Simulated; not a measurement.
# Sb2, a composed functional: a self-consistent calculation at fixed positions

Program: an electronic-structure code (development build), plane waves with its own PAW datasets. The cell matches entry 1539203 of the Crystallography Open Database, at 0.960 times its volume per atom.

## Input

Lengths are in Å, energies in eV and positions fractional. Keys for the starting density, mixing and convergence are left out.

```yaml
crystal:
  lattice:
    - [3.32392852, 0.0, 0.0]
    - [-1.66196426, 2.87860695, 0.0]
    - [0.0, 0.0, 5.25869368]
  atoms:
    - { symbol: Sb, position: [0.3333, 0.6667, 0.25] }
    - { symbol: Sb, position: [0.6666, 0.3333, 0.75] }
kpoints:
  mp_grid: { grid: [6, 6, 4], shift: [0.0, 0.0, 0.0] }
magnetization:
  spin_polarized: false
scf:
  occupations: { method: tetrahedron }
  lower_state_search: "off"
hamiltonian:
  pseudopotentials: { kind: paw }
  xc: { exchange: r2scan, correlation: pbe }
basis:
  ecutwfc: 500
```

## Result

- Free energy: -12996.3850 eV per cell, -6498.1925 eV per atom (its zero depends on the PAW datasets)
- Valence electrons: 30
- k-points at the start of the run: 39
- Spin: not polarised

Electrons near each atom are the smooth valence density's integral over a sphere (radii in Å: Sb 1.40). The spheres may overlap, only waves up to 11 Å⁻¹ are summed, and the values aren't ionic charges.

| Atom | Electrons |
|---|---|
| Sb 1 | 12.98 |
| Sb 2 | 12.98 |

Long-wave Fourier components of the smooth valence density, as its integral over the cell times exp(-iG·r), in electrons:

| h k l | d, Å | Re | Im |
|---|---|---|---|
| 0 1 0 | 2.879 | -8.51 | 0.00 |
| 1 0 0 | 2.879 | -8.51 | 0.00 |
| 1 -1 0 | 2.879 | -8.51 | 0.00 |
| 0 0 2 | 2.629 | -15.7 | 0.00 |
| 0 1 1 | 2.525 | 13.1 | 0.00 |
| 0 1 -1 | 2.525 | -13.1 | 0.00 |
| 1 0 1 | 2.525 | -13.1 | 0.00 |
| 1 0 -1 | 2.525 | 13.1 | 0.00 |
| 1 -1 1 | 2.525 | 13.1 | 0.00 |
| 1 -1 -1 | 2.525 | -13.1 | 0.00 |
| 0 1 2 | 1.941 | 5.62 | 0.00 |
| 0 1 -2 | 1.941 | 5.62 | 0.00 |
| 1 0 2 | 1.941 | 5.63 | 0.00 |
| 1 0 -2 | 1.941 | 5.63 | 0.00 |

This state isn't known to be the ground state.
